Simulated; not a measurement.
# Na2Gd2S4, a composed functional: a self-consistent calculation at fixed positions

Program: an electronic-structure code (development build), plane waves with its own PAW datasets. The cell is disordered. It was generated, and needn't be a real material.

## Input

Lengths are in Å, energies in eV and positions fractional. Keys for the starting density, mixing and convergence are left out.

```yaml
crystal:
  lattice:
    - [5.890406, 0.497625, 0.819084]
    - [0.304092, 6.680794, -0.419883]
    - [-0.772092, -1.405096, 4.99719]
  atoms:
    - { symbol: Na, position: [0.89704, 0.256439, 0.018242] }
    - { symbol: Na, position: [0.740851, 0.819136, 0.698796] }
    - { symbol: Gd, position: [0.478308, 0.638279, 0.105928] }
    - { symbol: Gd, position: [0.313765, 0.137716, 0.580613] }
    - { symbol: S, position: [0.835089, 0.07384, 0.407084] }
    - { symbol: S, position: [0.987175, 0.722744, 0.154222] }
    - { symbol: S, position: [0.627491, 0.412999, 0.49043] }
    - { symbol: S, position: [0.084991, 0.511946, 0.474593] }
kpoints:
  mp_grid: { grid: [3, 3, 4], shift: [0.0, 0.0, 0.0] }
magnetization:
  spin_polarized: false
scf:
  occupations: { method: fermi_dirac }
  lower_state_search: standard
hamiltonian:
  pseudopotentials: { kind: paw }
  xc: { exchange: r2scan, correlation: pbesol }
basis:
  ecutwfc: 500
```

## Result

- Free energy: -25319.3776 eV per cell, -3164.9222 eV per atom (its zero depends on the PAW datasets)
- Energy extrapolated to zero smearing: -25319.2603 eV per cell
- Valence electrons: 78
- k-points at the start of the run: 19
- Spin: not polarised

Electrons near each atom are the smooth valence density's integral over a sphere (radii in Å: Na 1.40, Gd 1.40, S 1.32). The spheres may overlap, only waves up to 11 Å⁻¹ are summed, and the values aren't ionic charges.

| Atom | Electrons |
|---|---|
| Na 1 | 8.30 |
| Na 2 | 8.37 |
| Gd 3 | 15.79 |
| Gd 4 | 15.82 |
| S 5 | 5.34 |
| S 6 | 5.31 |
| S 7 | 5.37 |
| S 8 | 5.25 |

Long-wave Fourier components of the smooth valence density, as its integral over the cell times exp(-iG·r), in electrons:

| h k l | d, Å | Re | Im |
|---|---|---|---|
| 0 1 0 | 6.277 | -2.77 | -0.19 |
| 1 0 0 | 5.925 | -6.65 | 2.48 |
| 0 0 1 | 4.948 | -6.39 | -2.63 |
| 0 1 -1 | 4.720 | -18.2 | 1.55 |
| 1 1 0 | 4.576 | -2.58 | -8.79 |
| 1 -1 0 | 4.083 | 11.9 | 6.44 |
| 1 1 -1 | 3.850 | 22.7 | 8.23 |
| 1 0 1 | 3.804 | 0.35 | 7.51 |
| 1 0 -1 | 3.792 | 0.43 | 7.67 |
| 1 -1 1 | 3.552 | 3.81 | 24.3 |
| 0 1 1 | 3.379 | -5.91 | 20.8 |
| 0 2 -1 | 3.167 | -4.28 | 1.37 |
| 0 2 0 | 3.138 | -11.5 | -17.1 |
| 1 1 1 | 3.019 | 15.5 | -26.2 |

This state isn't known to be the ground state.
